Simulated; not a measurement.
# Nb3O12K4, PBE +U: a self-consistent calculation at fixed positions

Program: an electronic-structure code (development build), plane waves with its own PAW datasets. The cell is a crystal's, with a point defect. It was generated, and needn't be a real material.

## Input

Lengths are in Å, energies in eV and positions fractional. Keys for the starting density, mixing and convergence are left out.

```yaml
crystal:
  lattice:
    - [4.04818716, 4.04818716, 0.0]
    - [-4.04818716, 4.04818716, 0.0]
    - [0.0, 0.0, 8.09637431]
  atoms:
    - { symbol: Nb, position: [0.0, 0.0, 0.508120173] }
    - { symbol: Nb, position: [0.500009099, 0.499447435, 0.0] }
    - { symbol: Nb, position: [0.5, 0.5, 0.5] }
    - { symbol: O, position: [0.253076305, 0.746923695, 0.0], spin: 1.0 }
    - { symbol: O, position: [0.25, 0.75, 0.5] }
    - { symbol: O, position: [0.746923695, 0.253076305, 0.0], spin: 1.0 }
    - { symbol: O, position: [0.75, 0.25, 0.5] }
    - { symbol: O, position: [0.253076305, 0.253076305, 0.0], spin: 1.0 }
    - { symbol: O, position: [0.25, 0.25, 0.5] }
    - { symbol: O, position: [0.746923695, 0.746923695, 0.0], spin: 1.0 }
    - { symbol: O, position: [0.75, 0.75, 0.5] }
    - { symbol: O, position: [0.0, 0.0, 0.253076305], spin: 1.0 }
    - { symbol: O, position: [0.0, 0.0, 0.746923695] }
    - { symbol: O, position: [0.5, 0.5, 0.25] }
    - { symbol: O, position: [0.5, 0.5, 0.75] }
    - { symbol: K, position: [0.5, 0.0, 0.25] }
    - { symbol: K, position: [0.5, 0.0, 0.75] }
    - { symbol: K, position: [0.0, 0.5, 0.25] }
    - { symbol: K, position: [0.0, 0.5, 0.75] }
kpoints:
  mp_grid: { grid: [3, 3, 3], shift: [0.5, 0.5, 0.0] }
magnetization:
  spin_polarized: true
scf:
  occupations: { method: fermi_dirac }
hamiltonian:
  pseudopotentials: { kind: paw }
  xc: pbe
  hubbard:
    projectors: all-electron-ortho-atomic
    sites: [{ species: O, l: p, u_eff: 5.33 }]
basis:
  ecutwfc: 420
```

## Result

- Free energy: -26597.1519 eV per cell, -1399.8501 eV per atom (its zero depends on the PAW datasets)
- Energy extrapolated to zero smearing: -26597.1513 eV per cell
- Valence electrons: 147
- k-points at the start of the run: 14 (the crystal's symmetry wasn't imposed)
- Spin: collinear
- Total spin moment of the cell: about 5.0 μB

Electrons near each atom are the smooth valence density's integral over a sphere (radii in Å: Nb 1.40, O 0.95, K 1.40). The spheres may overlap, only waves up to 11 Å⁻¹ are summed, and the values aren't ionic charges. The spin moments are the program's own, from other spheres that don't overlap.

| Atom | Electrons | Spin moment, μB |
|---|---|---|
| Nb 1 | 11.71 | -0.06 |
| Nb 2 | 11.87 | -0.24 |
| Nb 3 | 11.57 | -0.02 |
| O 4 | 5.49 | 0.73 |
| O 5 | 5.79 | 0.00 |
| O 6 | 5.49 | 0.72 |
| O 7 | 5.79 | 0.00 |
| O 8 | 5.49 | 0.73 |
| O 9 | 5.77 | 0.10 |
| O 10 | 5.49 | 0.74 |
| O 11 | 5.77 | 0.10 |
| O 12 | 5.45 | 0.80 |
| O 13 | 5.49 | 0.74 |
| O 14 | 5.79 | 0.02 |
| O 15 | 5.79 | 0.02 |
| K 16 | 7.88 | 0.01 |
| K 17 | 7.89 | 0.01 |
| K 18 | 7.88 | 0.01 |
| K 19 | 7.89 | 0.01 |

Long-wave Fourier components of the smooth valence density, as its integral over the cell times exp(-iG·r), in electrons:

| h k l | d, Å | Re | Im |
|---|---|---|---|
| 0 0 1 | 8.096 | -11.7 | 0.53 |
| 0 1 0 | 5.725 | -10.8 | -0.04 |
| 1 0 0 | 5.725 | -10.8 | 0.00 |
| 0 1 1 | 4.674 | -9.76 | 0.39 |
| 0 1 -1 | 4.674 | -9.76 | -0.45 |
| 1 0 1 | 4.674 | -9.76 | 0.42 |
| 1 0 -1 | 4.674 | -9.76 | -0.42 |
| 1 1 0 | 4.048 | 21.4 | 0.03 |
| 1 -1 0 | 4.048 | 21.0 | -0.03 |
| 0 0 2 | 4.048 | 20.9 | -0.86 |
| 1 1 1 | 3.621 | -7.53 | 0.39 |
| 1 1 -1 | 3.621 | -7.53 | -0.34 |
| 1 -1 1 | 3.621 | -7.41 | 0.36 |
| 1 -1 -1 | 3.621 | -7.41 | -0.41 |

This state isn't known to be the ground state.
